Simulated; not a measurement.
# Zr2Sr2Mn2Se6, r2SCAN: a self-consistent calculation at fixed positions

Program: an electronic-structure code (development build), plane waves with its own PAW datasets. The cell is a known structure type with other elements put in, then strained and with its atoms displaced. It was generated, and needn't be a real material.

## Input

Lengths are in Å, energies in eV and positions fractional. Keys for the starting density, mixing and convergence are left out.

```yaml
crystal:
  lattice:
    - [4.047478, 0.003324, -0.008903]
    - [2.017555, -7.552935, 0.00161]
    - [0.023412, 0.008568, -10.683822]
  atoms:
    - { symbol: Zr, position: [0.746675, 0.5168, 0.761448] }
    - { symbol: Zr, position: [0.260381, 0.478829, 0.25404] }
    - { symbol: Sr, position: [0.009753, 0.99942, 0.990805] }
    - { symbol: Sr, position: [0.996321, 0.998435, 0.496943] }
    - { symbol: Mn, position: [0.445428, 0.088191, 0.752001] }
    - { symbol: Mn, position: [0.553139, 0.912676, 0.262616] }
    - { symbol: Se, position: [0.368029, 0.244009, 0.950379] }
    - { symbol: Se, position: [0.628983, 0.759641, 0.449566] }
    - { symbol: Se, position: [0.609314, 0.776724, 0.053303] }
    - { symbol: Se, position: [0.364488, 0.249055, 0.560487] }
    - { symbol: Se, position: [0.029427, 0.880096, 0.763953] }
    - { symbol: Se, position: [0.942118, 0.105728, 0.249542] }
kpoints:
  mp_grid: { grid: [5, 3, 2], shift: [0.0, 0.0, 0.0] }
magnetization:
  spin_polarized: false
scf:
  occupations: { method: fermi_dirac }
  lower_state_search: "off"
hamiltonian:
  pseudopotentials: { kind: paw }
  xc: r2scan
basis:
  ecutwfc: 500
```

## Result

- Free energy: -56177.5941 eV per cell, -4681.4662 eV per atom (its zero depends on the PAW datasets)
- Energy extrapolated to zero smearing: -56177.3362 eV per cell
- Valence electrons: 170
- k-points at the start of the run: 16
- Spin: not polarised

Electrons near each atom are the smooth valence density's integral over a sphere (radii in Å: Zr 1.40, Sr 1.40, Mn 1.40, Se 1.40). The spheres may overlap, only waves up to 11 Å⁻¹ are summed, and the values aren't ionic charges.

| Atom | Electrons |
|---|---|
| Zr 1 | 9.55 |
| Zr 2 | 9.56 |
| Sr 3 | 8.40 |
| Sr 4 | 8.27 |
| Mn 5 | 14.39 |
| Mn 6 | 14.48 |
| Se 7 | 15.09 |
| Se 8 | 15.15 |
| Se 9 | 15.11 |
| Se 10 | 15.08 |
| Se 11 | 15.15 |
| Se 12 | 15.14 |

Long-wave Fourier components of the smooth valence density, as its integral over the cell times exp(-iG·r), in electrons:

| h k l | d, Å | Re | Im |
|---|---|---|---|
| 0 0 1 | 10.684 | 1.22 | 0.90 |
| 0 1 0 | 7.555 | 47.3 | 0.56 |
| 0 1 -1 | 6.173 | -10.6 | 1.14 |
| 0 1 1 | 6.164 | 13.9 | -1.77 |
| 0 0 2 | 5.342 | -13.0 | 5.82 |
| 0 1 -2 | 4.365 | -5.26 | -2.09 |
| 0 1 2 | 4.358 | -12.5 | 2.63 |
| 1 0 0 | 3.911 | -21.8 | 0.24 |
| 1 1 0 | 3.908 | -27.7 | 2.88 |
| 0 2 0 | 3.777 | -8.63 | 5.38 |
| 1 0 1 | 3.678 | 12.5 | -0.14 |
| 1 1 1 | 3.675 | -10.2 | -2.11 |
| 1 0 -1 | 3.667 | -11.5 | -2.80 |
| 1 1 -1 | 3.666 | 13.3 | 1.29 |

This state isn't known to be the ground state.
